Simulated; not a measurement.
# P8Cd4, r2SCAN: a self-consistent calculation at fixed positions

Program: an electronic-structure code (development build), plane waves with its own PAW datasets. The cell is disordered. It was generated, and needn't be a real material. It carries a charge of -1 e.

## Input

Lengths are in Å, energies in eV and positions fractional. Keys for the starting density, mixing and convergence are left out.

```yaml
crystal:
  lattice:
    - [6.330669, 0.158194, 0.720631]
    - [-0.617342, 7.349534, 0.719424]
    - [-1.742532, -0.28591, 6.30878]
  atoms:
    - { symbol: P, position: [0.590584, 0.447552, 0.718333] }
    - { symbol: P, position: [0.631017, 0.807864, 0.906957] }
    - { symbol: P, position: [0.191086, 0.786502, 0.851531] }
    - { symbol: P, position: [0.183296, 0.416241, 0.823834] }
    - { symbol: P, position: [0.376157, 0.131546, 0.065039] }
    - { symbol: P, position: [0.412201, 0.156007, 0.494858] }
    - { symbol: P, position: [0.996083, 0.069859, 0.612941] }
    - { symbol: P, position: [0.747295, 0.760097, 0.52396] }
    - { symbol: Cd, position: [0.122655, 0.848474, 0.288664] }
    - { symbol: Cd, position: [0.453347, 0.537822, 0.216217] }
    - { symbol: Cd, position: [0.850423, 0.170358, 0.00334] }
    - { symbol: Cd, position: [0.949576, 0.43532, 0.386464] }
kpoints:
  mp_grid: { grid: [3, 3, 3], shift: [0.0, 0.0, 0.5] }
magnetization:
  spin_polarized: false
scf:
  occupations: { method: gaussian, width: 0.0267 }
  lower_state_search: "off"
hamiltonian:
  pseudopotentials: { kind: paw }
  xc: r2scan
total_charge: -1
basis:
  ecutwfc: 500
```

## Result

- Free energy: -39129.4317 eV per cell, -3260.7860 eV per atom (its zero depends on the PAW datasets)
- Energy extrapolated to zero smearing: -39129.4310 eV per cell
- Valence electrons: 121
- k-points at the start of the run: 14
- Spin: not polarised

Electrons near each atom are the smooth valence density's integral over a sphere (radii in Å: P 1.39, Cd 1.40). The spheres may overlap, only waves up to 11 Å⁻¹ are summed, and the values aren't ionic charges.

| Atom | Electrons |
|---|---|
| P 1 | 4.01 |
| P 2 | 4.00 |
| P 3 | 4.01 |
| P 4 | 4.07 |
| P 5 | 4.01 |
| P 6 | 3.95 |
| P 7 | 4.06 |
| P 8 | 4.04 |
| Cd 9 | 18.56 |
| Cd 10 | 18.54 |
| Cd 11 | 18.56 |
| Cd 12 | 18.59 |

Long-wave Fourier components of the smooth valence density, as the integral over the cell of the density times exp(-iG·r), in electrons:

| h k l | d, Å | Re | Im |
|---|---|---|---|
| 0 1 0 | 7.386 | -11.2 | -3.73 |
| 0 0 1 | 6.457 | 3.25 | -33.0 |
| 1 0 0 | 6.291 | 18.1 | -0.61 |
| 0 1 1 | 5.028 | 22.7 | 3.20 |
| 1 0 -1 | 4.897 | 1.57 | 11.4 |
| 1 -1 0 | 4.878 | -4.54 | 5.58 |
| 0 1 -1 | 4.710 | 2.29 | -22.8 |
| 1 1 0 | 4.705 | 31.2 | -8.57 |
| 1 -1 -1 | 4.237 | 12.4 | 18.5 |
| 1 0 1 | 4.195 | -20.9 | 1.10 |
| 1 1 -1 | 3.942 | 25.7 | 24.2 |
| 0 2 0 | 3.693 | 7.81 | 5.59 |
| 1 1 1 | 3.677 | 19.1 | -13.5 |
| 1 -1 1 | 3.619 | -4.10 | 21.1 |

This state isn't known to be the ground state.
